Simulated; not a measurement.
# Br2Pb2Ba2, PBEsol with spin-orbit coupling: a self-consistent calculation at fixed positions

Program: an electronic-structure code (development build), plane waves with its own PAW datasets. The cell is a known structure type with other elements put in, at an estimated volume. It was generated, and needn't be a real material.

## Input

Lengths are in Å, energies in eV and positions fractional. Keys for the starting density, mixing and convergence are left out.

```yaml
crystal:
  lattice:
    - [5.0886, 0.0, 0.0]
    - [-2.5443, 4.406859, 0.0]
    - [0.0, 0.0, 10.304388]
  atoms:
    - { symbol: Br, position: [0.3333, 0.6667, 0.75] }
    - { symbol: Br, position: [0.6666, 0.3333, 0.25] }
    - { symbol: Pb, position: [0.3333, 0.6667, 0.25] }
    - { symbol: Pb, position: [0.6666, 0.3333, 0.75] }
    - { symbol: Ba, position: [0.0, 0.0, 0.0] }
    - { symbol: Ba, position: [0.0, 0.0, 0.5] }
kpoints:
  mp_grid: { grid: [4, 4, 2], shift: [0.0, 0.0, 0.5] }
magnetization:
  noncollinear: true
  spin_orbit: true
scf:
  occupations: { method: fermi_dirac }
hamiltonian:
  pseudopotentials: { kind: paw_fr }
  xc: pbesol
basis:
  ecutwfc: 420
```

## Result

- Free energy: -40797.3669 eV per cell, -6799.5612 eV per atom (its zero depends on the PAW datasets)
- Energy extrapolated to zero smearing: -40797.2848 eV per cell
- Valence electrons: 62
- k-points at the start of the run: 7
- Spin: spinor wavefunctions, with every site's spin moment under 0.01 μB

Electrons near each atom are the smooth valence density's integral over a sphere (radii in Å: Br 1.40, Pb 1.40, Ba 1.40). The spheres may overlap, only waves up to 11 Å⁻¹ are summed, and the values aren't ionic charges.

| Atom | Electrons |
|---|---|
| Br 1 | 6.05 |
| Br 2 | 6.05 |
| Pb 3 | 12.08 |
| Pb 4 | 12.08 |
| Ba 5 | 7.30 |
| Ba 6 | 7.30 |

Long-wave Fourier components of the smooth valence density, as its integral over the cell times exp(-iG·r), in electrons:

| h k l | d, Å | Re | Im |
|---|---|---|---|
| 0 0 2 | 5.152 | -19.4 | 0.00 |
| 0 1 0 | 4.407 | -3.62 | 0.00 |
| 1 0 0 | 4.407 | -3.63 | 0.00 |
| 1 -1 0 | 4.407 | -3.63 | 0.00 |
| 0 1 1 | 4.052 | 9.41 | 0.00 |
| 0 1 -1 | 4.052 | -9.41 | 0.00 |
| 1 0 1 | 4.052 | -9.41 | 0.00 |
| 1 0 -1 | 4.052 | 9.41 | 0.00 |
| 1 -1 1 | 4.052 | 9.41 | 0.00 |
| 1 -1 -1 | 4.052 | -9.41 | 0.00 |
| 0 1 2 | 3.349 | 19.8 | 0.00 |
| 0 1 -2 | 3.349 | 19.8 | 0.00 |
| 1 0 2 | 3.349 | 19.8 | 0.00 |
| 1 0 -2 | 3.349 | 19.8 | 0.00 |

This state isn't known to be the ground state.
